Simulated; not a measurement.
# Na8H8, r2SCAN: a self-consistent calculation at fixed positions

Program: an electronic-structure code (development build), plane waves with its own PAW datasets. The cell is a known structure type with other elements put in, at an estimated volume. It was generated, and needn't be a real material.

## Input

Lengths are in Å, energies in eV and positions fractional. Keys for the starting density, mixing and convergence are left out.

```yaml
crystal:
  lattice:
    - [5.192951, 0.0, 0.0]
    - [0.0, 6.659638, 0.0]
    - [0.0, 0.0, 6.917588]
  atoms:
    - { symbol: Na, position: [0.1382, 0.07269, 0.10084] }
    - { symbol: Na, position: [0.3618, 0.92731, 0.60084] }
    - { symbol: Na, position: [0.6382, 0.42731, 0.89916] }
    - { symbol: Na, position: [0.8618, 0.57269, 0.39916] }
    - { symbol: Na, position: [0.8618, 0.92731, 0.89916] }
    - { symbol: Na, position: [0.6382, 0.07269, 0.39916] }
    - { symbol: Na, position: [0.3618, 0.57269, 0.10084] }
    - { symbol: Na, position: [0.1382, 0.42731, 0.60084] }
    - { symbol: H, position: [0.54145, 0.62021, 0.63546] }
    - { symbol: H, position: [0.95855, 0.37979, 0.13546] }
    - { symbol: H, position: [0.04145, 0.87979, 0.36454] }
    - { symbol: H, position: [0.45855, 0.12021, 0.86454] }
    - { symbol: H, position: [0.45855, 0.37979, 0.36454] }
    - { symbol: H, position: [0.04145, 0.62021, 0.86454] }
    - { symbol: H, position: [0.95855, 0.12021, 0.63546] }
    - { symbol: H, position: [0.54145, 0.87979, 0.13546] }
kpoints:
  mp_grid: { grid: [4, 3, 3], shift: [0.5, 0.5, 0.0] }
magnetization:
  spin_polarized: false
scf:
  occupations: { method: methfessel_paxton, width: 0.1082 }
  lower_state_search: "off"
hamiltonian:
  pseudopotentials: { kind: paw }
  xc: r2scan
basis:
  ecutwfc: 500
```

## Result

- Free energy: -12034.9339 eV per cell, -752.1834 eV per atom (its zero depends on the PAW datasets)
- Energy extrapolated to zero smearing: -12034.9339 eV per cell
- Valence electrons: 80
- k-points at the start of the run: 8
- Spin: not polarised

Electrons near each atom are the smooth valence density's integral over a sphere (radii in Å: Na 1.40, H 0.66). The spheres may overlap, only waves up to 11 Å⁻¹ are summed, and the values aren't ionic charges.

| Atom | Electrons |
|---|---|
| Na 1 | 8.28 |
| Na 2 | 8.28 |
| Na 3 | 8.28 |
| Na 4 | 8.28 |
| Na 5 | 8.28 |
| Na 6 | 8.28 |
| Na 7 | 8.28 |
| Na 8 | 8.28 |
| H 9 | 0.62 |
| H 10 | 0.62 |
| H 11 | 0.62 |
| H 12 | 0.62 |
| H 13 | 0.62 |
| H 14 | 0.62 |
| H 15 | 0.62 |
| H 16 | 0.62 |

Long-wave Fourier components of the smooth valence density, as its integral over the cell times exp(-iG·r), in electrons:

| h k l | d, Å | Re | Im |
|---|---|---|---|
| 1 1 1 | 3.524 | 22.7 | 0.00 |
| 1 1 -1 | 3.524 | 22.7 | 0.00 |
| 1 -1 1 | 3.524 | 22.7 | 0.00 |
| 1 -1 -1 | 3.524 | 22.7 | 0.00 |
| 0 0 2 | 3.459 | 15.5 | 0.00 |
| 0 2 0 | 3.330 | 33.9 | 0.00 |
| 0 2 1 | 3.000 | -19.7 | 0.00 |
| 0 2 -1 | 3.000 | 19.7 | 0.00 |
| 1 0 2 | 2.879 | -36.4 | 0.00 |
| 1 0 -2 | 2.879 | 36.4 | 0.00 |
| 1 1 2 | 2.642 | -17.6 | 0.00 |
| 1 1 -2 | 2.642 | 17.6 | 0.00 |
| 1 -1 2 | 2.642 | 17.6 | 0.00 |
| 1 -1 -2 | 2.642 | -17.6 | 0.00 |

This state isn't known to be the ground state.
